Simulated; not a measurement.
# Mn4S4, r2SCAN: a self-consistent calculation at fixed positions

Program: an electronic-structure code (development build), plane waves with its own PAW datasets. The cell is strained, with displaced atoms. It was generated, and needn't be a real material.

## Input

Lengths are in Å, energies in eV and positions fractional. Keys for the starting density, mixing and convergence are left out.

```yaml
crystal:
  lattice:
    - [-2.837748, 5.835066, 2.857254]
    - [2.987019, -2.875815, 5.780343]
    - [2.898716, 2.915916, 0.064202]
  atoms:
    - { symbol: Mn, position: [0.010998, 0.003065, 0.978716], spin: 4.5 }
    - { symbol: Mn, position: [0.983077, 0.494425, 0.462374], spin: 4.5 }
    - { symbol: Mn, position: [0.476245, 0.740611, 0.751428], spin: 4.5 }
    - { symbol: Mn, position: [0.486066, 0.23894, 0.266858], spin: 4.5 }
    - { symbol: S, position: [0.149458, 0.169802, 0.43634] }
    - { symbol: S, position: [0.162694, 0.716472, 0.001738] }
    - { symbol: S, position: [0.625147, 0.949021, 0.222423] }
    - { symbol: S, position: [0.612475, 0.447932, 0.673176] }
kpoints:
  mp_grid: { grid: [3, 3, 5], shift: [0.5, 0.5, 0.5] }
magnetization:
  spin_polarized: true
scf:
  occupations: { method: fermi_dirac, width: 0.1068 }
hamiltonian:
  pseudopotentials: { kind: paw }
  xc: r2scan
basis:
  ecutwfc: 500
```

## Result

- Free energy: -19246.4112 eV per cell, -2405.8014 eV per atom (its zero depends on the PAW datasets)
- Energy extrapolated to zero smearing: -19246.4111 eV per cell
- Valence electrons: 84
- k-points at the start of the run: 23
- Spin: collinear
- Total spin moment of the cell: about 0.0 μB

Electrons near each atom are the smooth valence density's integral over a sphere (radii in Å: Mn 1.40, S 1.32). The spheres may overlap, only waves up to 11 Å⁻¹ are summed, and the values aren't ionic charges. The spin moments are the program's own, from other spheres that don't overlap.

| Atom | Electrons | Spin moment, μB |
|---|---|---|
| Mn 1 | 13.93 | -4.17 |
| Mn 2 | 13.82 | -4.19 |
| Mn 3 | 14.21 | 3.89 |
| Mn 4 | 14.07 | 4.05 |
| S 5 | 5.49 | -0.02 |
| S 6 | 5.58 | -0.02 |
| S 7 | 5.38 | 0.06 |
| S 8 | 5.40 | 0.05 |

Long-wave Fourier components of the smooth valence density, as its integral over the cell times exp(-iG·r), in electrons:

| h k l | d, Å | Re | Im |
|---|---|---|---|
| 0 1 0 | 6.983 | 1.66 | -0.20 |
| 1 0 0 | 6.624 | -1.84 | -4.26 |
| 1 -1 0 | 5.337 | -0.37 | -2.40 |
| 1 1 0 | 4.407 | 2.15 | -3.24 |
| 1 0 1 | 3.951 | 2.57 | -5.03 |
| 0 0 1 | 3.900 | -1.73 | -3.04 |
| 0 1 1 | 3.528 | 0.25 | 4.28 |
| 0 2 0 | 3.492 | 0.63 | -2.75 |
| 1 -1 1 | 3.486 | -2.19 | 6.48 |
| 1 1 1 | 3.394 | 46.0 | 19.1 |
| 1 -2 0 | 3.362 | 43.3 | 12.4 |
| 2 0 0 | 3.312 | 40.4 | -6.10 |
| 0 1 -1 | 3.294 | 41.7 | 11.1 |
| 2 -1 0 | 3.239 | 0.87 | -3.09 |

This state isn't known to be the ground state.
